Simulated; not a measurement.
# F6In2, RPBE: a self-consistent calculation at fixed positions

Program: an electronic-structure code (development build), plane waves with its own PAW datasets. The cell is strained, with displaced atoms. It was generated, and needn't be a real material.

## Input

Lengths are in Å, energies in eV and positions fractional. Keys for the starting density, mixing and convergence are left out.

```yaml
crystal:
  lattice:
    - [1.498391, -4.349694, 0.013587]
    - [0.037994, 2.421308, -3.936676]
    - [6.126266, 4.203233, -0.177222]
  atoms:
    - { symbol: F, position: [0.861348, 0.780444, 0.75824] }
    - { symbol: F, position: [0.245807, 0.337359, 0.749549] }
    - { symbol: F, position: [0.655236, 0.153959, 0.745325] }
    - { symbol: F, position: [0.158074, 0.255825, 0.237016] }
    - { symbol: F, position: [0.767894, 0.682921, 0.236219] }
    - { symbol: F, position: [0.351757, 0.819846, 0.244639] }
    - { symbol: In, position: [0.980872, 0.987619, 0.990259] }
    - { symbol: In, position: [0.509568, 0.499914, 0.495694] }
kpoints:
  mp_grid: { grid: [5, 5, 3], shift: [0.0, 0.0, 0.5] }
magnetization:
  spin_polarized: false
scf:
  occupations: { method: fermi_dirac, width: 0.0303 }
  lower_state_search: "off"
hamiltonian:
  pseudopotentials: { kind: paw }
  xc: rpbe
total_charge: 1
basis:
  ecutwfc: 420
```

## Result

- Free energy: -16075.6454 eV per cell, -2009.4557 eV per atom (its zero depends on the PAW datasets)
- Energy extrapolated to zero smearing: -16075.6248 eV per cell
- Valence electrons: 67
- k-points at the start of the run: 38
- Spin: not polarised

Electrons near each atom are the smooth valence density's integral over a sphere (radii in Å: F 0.96, In 1.40). The spheres may overlap, only waves up to 11 Å⁻¹ are summed, and the values aren't ionic charges.

| Atom | Electrons |
|---|---|
| F 1 | 6.62 |
| F 2 | 6.62 |
| F 3 | 6.62 |
| F 4 | 6.57 |
| F 5 | 6.65 |
| F 6 | 6.58 |
| In 7 | 11.19 |
| In 8 | 10.93 |

Long-wave Fourier components of the smooth valence density, as its integral over the cell times exp(-iG·r), in electrons:

| h k l | d, Å | Re | Im |
|---|---|---|---|
| 0 0 1 | 6.973 | 1.52 | 0.44 |
| 1 0 0 | 3.963 | 1.01 | 1.29 |
| 0 1 0 | 3.909 | 1.28 | 1.43 |
| 1 -1 -1 | 3.903 | -0.06 | 0.38 |
| 0 1 1 | 3.801 | 26.2 | 3.63 |
| 1 -1 0 | 3.747 | 25.7 | 1.82 |
| 1 0 -1 | 3.655 | 24.8 | -0.45 |
| 0 0 2 | 3.487 | -18.9 | -0.67 |
| 1 0 1 | 3.269 | 9.16 | 1.52 |
| 1 -1 -2 | 3.143 | 7.17 | -2.94 |
| 0 1 -1 | 3.119 | 6.70 | -0.89 |
| 0 1 2 | 2.960 | -1.89 | 0.63 |
| 1 -1 1 | 2.912 | 2.07 | 0.96 |
| 1 0 -2 | 2.804 | -0.53 | 0.89 |

This state isn't known to be the ground state.
